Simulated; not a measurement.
# PEu, PBE +U: a self-consistent calculation at fixed positions

Program: an electronic-structure code (development build), plane waves with its own PAW datasets. The cell is a known structure type with other elements put in, then strained and with its atoms displaced. It was generated, and needn't be a real material.

## Input

Lengths are in Å, energies in eV and positions fractional. Keys for the starting density, mixing and convergence are left out.

```yaml
crystal:
  lattice:
    - [-0.015452, 2.872411, 2.796471]
    - [2.918344, -0.018731, 2.79975]
    - [2.987004, 2.944349, -0.08739]
  atoms:
    - { symbol: P, position: [0.98045, 0.994335, 0.021426] }
    - { symbol: Eu, position: [0.518098, 0.513995, 0.537482], spin: 7.0 }
kpoints:
  mp_grid: { grid: [5, 5, 5], shift: [0.5, 0.5, 0.5] }
magnetization:
  spin_polarized: true
scf:
  occupations: { method: fermi_dirac, width: 0.103 }
  lower_state_search: "off"
hamiltonian:
  pseudopotentials: { kind: paw }
  xc: pbe
  hubbard:
    projectors: all-electron-ortho-atomic
    sites: [{ species: Eu, l: f, u_eff: 6.26 }]
basis:
  ecutwfc: 420
```

## Result

- Free energy: -9523.2564 eV per cell, -4761.6282 eV per atom (its zero depends on the PAW datasets)
- Energy extrapolated to zero smearing: -9523.2201 eV per cell
- Valence electrons: 22
- k-points at the start of the run: 63
- Spin: collinear
- Total spin moment of the cell: about 6.6 μB

Electrons near each atom are the smooth valence density's integral over a sphere (radii in Å: P 1.39, Eu 1.40). The spheres may overlap, only waves up to 11 Å⁻¹ are summed, and the values aren't ionic charges. The spin moments are the program's own, from other spheres that don't overlap.

| Atom | Electrons | Spin moment, μB |
|---|---|---|
| P 1 | 4.48 | -0.15 |
| Eu 2 | 14.93 | 6.63 |

Eigenvalues of the Hubbard occupation matrices (spin up; spin down):

- Eu 2 4f: 0.93 0.95 0.96 0.98 0.98 0.98 0.99; 0.00 0.00 0.00 0.00 0.00 0.00 0.00

Long-wave Fourier components of the smooth valence density, as its integral over the cell times exp(-iG·r), in electrons:

| h k l | d, Å | Re | Im |
|---|---|---|---|
| 0 0 1 | 3.443 | -8.24 | 2.22 |
| 0 1 0 | 3.337 | -8.36 | 1.02 |
| 1 0 0 | 3.331 | -8.34 | 1.49 |
| 1 1 1 | 3.306 | -7.36 | 4.55 |
| 0 1 1 | 2.959 | 10.9 | -3.23 |
| 1 0 1 | 2.916 | 10.6 | -3.25 |
| 1 1 0 | 2.840 | 10.7 | -1.57 |
| 1 1 2 | 2.095 | 5.48 | -4.07 |
| 1 0 -1 | 2.079 | 6.71 | 0.88 |
| 0 1 -1 | 2.067 | 6.62 | 1.00 |
| 1 -1 0 | 2.059 | 6.67 | -0.13 |
| 1 2 1 | 2.020 | 5.61 | -3.03 |
| 2 1 1 | 2.004 | 5.43 | -3.09 |
| 0 1 2 | 1.804 | -4.24 | 2.67 |

This state isn't known to be the ground state.
